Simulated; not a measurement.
# Zr2Zn4, r2SCAN: a self-consistent calculation at fixed positions

Program: an electronic-structure code (development build), plane waves with its own PAW datasets. The cell is strained, with displaced atoms. It was generated, and needn't be a real material.

## Input

Lengths are in Å, energies in eV and positions fractional. Keys for the starting density, mixing and convergence are left out.

```yaml
crystal:
  lattice:
    - [0.035816, 3.643381, 3.665559]
    - [3.68132, 0.006564, 3.694811]
    - [3.658284, 3.649596, 0.0296]
  atoms:
    - { symbol: Zr, position: [0.988939, 0.008531, 0.996577] }
    - { symbol: Zr, position: [0.248667, 0.255514, 0.246963] }
    - { symbol: Zn, position: [0.623737, 0.570836, 0.673781] }
    - { symbol: Zn, position: [0.119803, 0.586259, 0.655131] }
    - { symbol: Zn, position: [0.584721, 0.599103, 0.124479] }
    - { symbol: Zn, position: [0.633886, 0.103014, 0.667554] }
kpoints:
  mp_grid: { grid: [4, 4, 4], shift: [0.0, 0.5, 0.5] }
magnetization:
  spin_polarized: false
scf:
  occupations: { method: fermi_dirac }
  lower_state_search: "off"
hamiltonian:
  pseudopotentials: { kind: paw }
  xc: r2scan
basis:
  ecutwfc: 500
```

## Result

- Free energy: -21694.1276 eV per cell, -3615.6879 eV per atom (its zero depends on the PAW datasets)
- Energy extrapolated to zero smearing: -21694.0292 eV per cell
- Valence electrons: 72
- k-points at the start of the run: 32
- Spin: not polarised

Electrons near each atom are the smooth valence density's integral over a sphere (radii in Å: Zr 1.40, Zn 1.40). The spheres may overlap, only waves up to 11 Å⁻¹ are summed, and the values aren't ionic charges.

| Atom | Electrons |
|---|---|
| Zr 1 | 10.04 |
| Zr 2 | 10.03 |
| Zn 3 | 11.66 |
| Zn 4 | 11.61 |
| Zn 5 | 11.64 |
| Zn 6 | 11.60 |

Long-wave Fourier components of the smooth valence density, as the integral over the cell of the density times exp(-iG·r), in electrons:

| h k l | d, Å | Re | Im |
|---|---|---|---|
| 1 1 1 | 4.246 | -3.14 | -6.66 |
| 0 1 0 | 4.236 | -9.71 | 0.54 |
| 0 0 1 | 4.201 | 0.34 | 10.6 |
| 1 0 0 | 4.191 | -6.75 | 4.99 |
| 1 1 0 | 3.665 | 3.70 | 1.30 |
| 0 1 1 | 3.651 | 0.49 | -0.32 |
| 1 0 1 | 3.643 | -6.70 | 0.94 |
| 1 2 1 | 2.608 | 8.56 | 3.95 |
| 2 1 1 | 2.584 | 7.68 | 2.17 |
| 0 1 -1 | 2.584 | 7.98 | 2.94 |
| 1 1 2 | 2.584 | 9.70 | -4.98 |
| 1 -1 0 | 2.575 | 9.33 | 2.10 |
| 1 0 -1 | 2.566 | 9.34 | 0.54 |
| 2 2 1 | 2.219 | 13.9 | -14.8 |

This state isn't known to be the ground state.
